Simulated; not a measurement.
# Al4Fe2InGe4, PBE: a self-consistent calculation at fixed positions

Program: an electronic-structure code (development build), plane waves with its own PAW datasets. The cell is a known structure type with other elements put in, at an estimated volume. It was generated, and needn't be a real material.

## Input

Lengths are in Å, energies in eV and positions fractional. Keys for the starting density, mixing and convergence are left out.

```yaml
crystal:
  lattice:
    - [0.0, 3.843294, 0.0]
    - [7.104591, -1.921647, 0.0]
    - [1.884107, 0.0, -6.137731]
  atoms:
    - { symbol: Al, position: [0.34754, 0.69508, 0.93785] }
    - { symbol: Al, position: [0.65246, 0.30492, 0.06215] }
    - { symbol: Al, position: [0.58823, 0.17646, 0.62154] }
    - { symbol: Al, position: [0.41177, 0.82354, 0.37846] }
    - { symbol: Fe, position: [0.21763, 0.43526, 0.37238] }
    - { symbol: Fe, position: [0.78237, 0.56474, 0.62762] }
    - { symbol: In, position: [0.0, 0.0, 0.0] }
    - { symbol: Ge, position: [0.0659, 0.1318, 0.34579] }
    - { symbol: Ge, position: [0.9341, 0.8682, 0.65421] }
    - { symbol: Ge, position: [0.20913, 0.41826, 0.72435] }
    - { symbol: Ge, position: [0.79087, 0.58174, 0.27565] }
kpoints:
  mp_grid: { grid: [5, 3, 3], shift: [0.0, 0.5, 0.5] }
magnetization:
  spin_polarized: false
scf:
  occupations: { method: fermi_dirac, width: 0.0276 }
  lower_state_search: "off"
hamiltonian:
  pseudopotentials: { kind: paw }
  xc: pbe
basis:
  ecutwfc: 420
```

## Result

- Free energy: -33885.2763 eV per cell, -3080.4797 eV per atom (its zero depends on the PAW datasets)
- Energy extrapolated to zero smearing: -33885.2678 eV per cell
- Valence electrons: 113
- k-points at the start of the run: 23
- Spin: not polarised

Electrons near each atom are the smooth valence density's integral over a sphere (radii in Å: Al 1.40, Fe 1.40, In 1.40, Ge 1.40). The spheres may overlap, only waves up to 11 Å⁻¹ are summed, and the values aren't ionic charges.

| Atom | Electrons |
|---|---|
| Al 1 | 2.01 |
| Al 2 | 2.01 |
| Al 3 | 2.06 |
| Al 4 | 2.06 |
| Fe 5 | 16.54 |
| Fe 6 | 16.54 |
| In 7 | 11.66 |
| Ge 8 | 13.48 |
| Ge 9 | 13.48 |
| Ge 10 | 13.64 |
| Ge 11 | 13.64 |

Long-wave Fourier components of the smooth valence density, as its integral over the cell times exp(-iG·r), in electrons:

| h k l | d, Å | Re | Im |
|---|---|---|---|
| 0 1 0 | 6.792 | -20.4 | 0.00 |
| 0 0 1 | 6.138 | -26.8 | 0.00 |
| 0 1 1 | 5.412 | 10.6 | 0.00 |
| 0 1 -1 | 4.006 | 29.0 | 0.00 |
| 1 0 0 | 3.698 | 36.5 | 0.00 |
| 1 -1 0 | 3.698 | 36.5 | 0.00 |
| 0 2 1 | 3.428 | -25.0 | 0.00 |
| 0 2 0 | 3.396 | 32.1 | 0.00 |
| 1 0 1 | 3.286 | -11.0 | 0.00 |
| 1 -1 -1 | 3.286 | -11.0 | 0.00 |
| 0 1 2 | 3.167 | 38.2 | 0.00 |
| 0 0 2 | 3.069 | -17.9 | 0.00 |
| 1 0 -1 | 3.061 | -2.18 | 0.00 |
| 1 -1 1 | 3.061 | -2.18 | 0.00 |

This state isn't known to be the ground state.
